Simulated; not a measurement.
# Hg8Se4, r2SCAN: a self-consistent calculation at fixed positions

Program: an electronic-structure code (development build), plane waves with its own PAW datasets. The cell is a known structure type with other elements put in, at an estimated volume. It was generated, and needn't be a real material.

## Input

Lengths are in Å, energies in eV and positions fractional. Keys for the starting density, mixing and convergence are left out.

```yaml
crystal:
  lattice:
    - [4.60717, 0.0, 0.0]
    - [0.0, 7.512325, 0.0]
    - [0.0, 0.0, 8.26037]
  atoms:
    - { symbol: Hg, position: [0.8537, 0.11503, 0.451] }
    - { symbol: Hg, position: [0.6463, 0.88497, 0.951] }
    - { symbol: Hg, position: [0.3537, 0.38497, 0.549] }
    - { symbol: Hg, position: [0.1463, 0.61503, 0.049] }
    - { symbol: Hg, position: [0.4745, 0.77441, 0.36152] }
    - { symbol: Hg, position: [0.0255, 0.22559, 0.86152] }
    - { symbol: Hg, position: [0.9745, 0.72559, 0.63848] }
    - { symbol: Hg, position: [0.5255, 0.27441, 0.13848] }
    - { symbol: Se, position: [0.1124, 0.99787, 0.15274] }
    - { symbol: Se, position: [0.3876, 0.00213, 0.65274] }
    - { symbol: Se, position: [0.6124, 0.50213, 0.84726] }
    - { symbol: Se, position: [0.8876, 0.49787, 0.34726] }
kpoints:
  mp_grid: { grid: [4, 3, 2], shift: [0.5, 0.0, 0.5] }
magnetization:
  spin_polarized: false
scf:
  occupations: { method: gaussian, width: 0.2834 }
  lower_state_search: "off"
hamiltonian:
  pseudopotentials: { kind: paw }
  xc: r2scan
basis:
  ecutwfc: 500
```

## Result

- Free energy: -132533.6679 eV per cell, -11044.4723 eV per atom (its zero depends on the PAW datasets)
- Energy extrapolated to zero smearing: -132533.5639 eV per cell
- Valence electrons: 224
- k-points at the start of the run: 4
- Spin: not polarised

Electrons near each atom are the smooth valence density's integral over a sphere (radii in Å: Hg 1.40, Se 1.40). The spheres may overlap, only waves up to 11 Å⁻¹ are summed, and the values aren't ionic charges.

| Atom | Electrons |
|---|---|
| Hg 1 | 18.53 |
| Hg 2 | 18.53 |
| Hg 3 | 18.53 |
| Hg 4 | 18.53 |
| Hg 5 | 18.52 |
| Hg 6 | 18.52 |
| Hg 7 | 18.52 |
| Hg 8 | 18.52 |
| Se 9 | 14.90 |
| Se 10 | 14.90 |
| Se 11 | 14.90 |
| Se 12 | 14.90 |

Long-wave Fourier components of the smooth valence density, as its integral over the cell times exp(-iG·r), in electrons:

| h k l | d, Å | Re | Im |
|---|---|---|---|
| 0 1 1 | 5.558 | 0.00 | -0.05 |
| 0 1 -1 | 5.558 | 0.00 | -0.05 |
| 0 0 2 | 4.130 | 22.2 | 0.00 |
| 1 0 1 | 4.024 | 0.00 | 3.03 |
| 1 0 -1 | 4.024 | 0.00 | -3.03 |
| 1 1 0 | 3.927 | 0.00 | 1.65 |
| 1 -1 0 | 3.927 | 0.00 | 1.65 |
| 0 2 0 | 3.756 | 0.75 | 0.00 |
| 0 1 2 | 3.619 | 0.00 | -12.0 |
| 0 1 -2 | 3.619 | 0.00 | 12.0 |
| 1 1 1 | 3.547 | 1.90 | -16.1 |
| 1 1 -1 | 3.547 | 1.90 | 16.1 |
| 1 -1 1 | 3.547 | 1.90 | 16.1 |
| 1 -1 -1 | 3.547 | 1.90 | -16.1 |

This state isn't known to be the ground state.
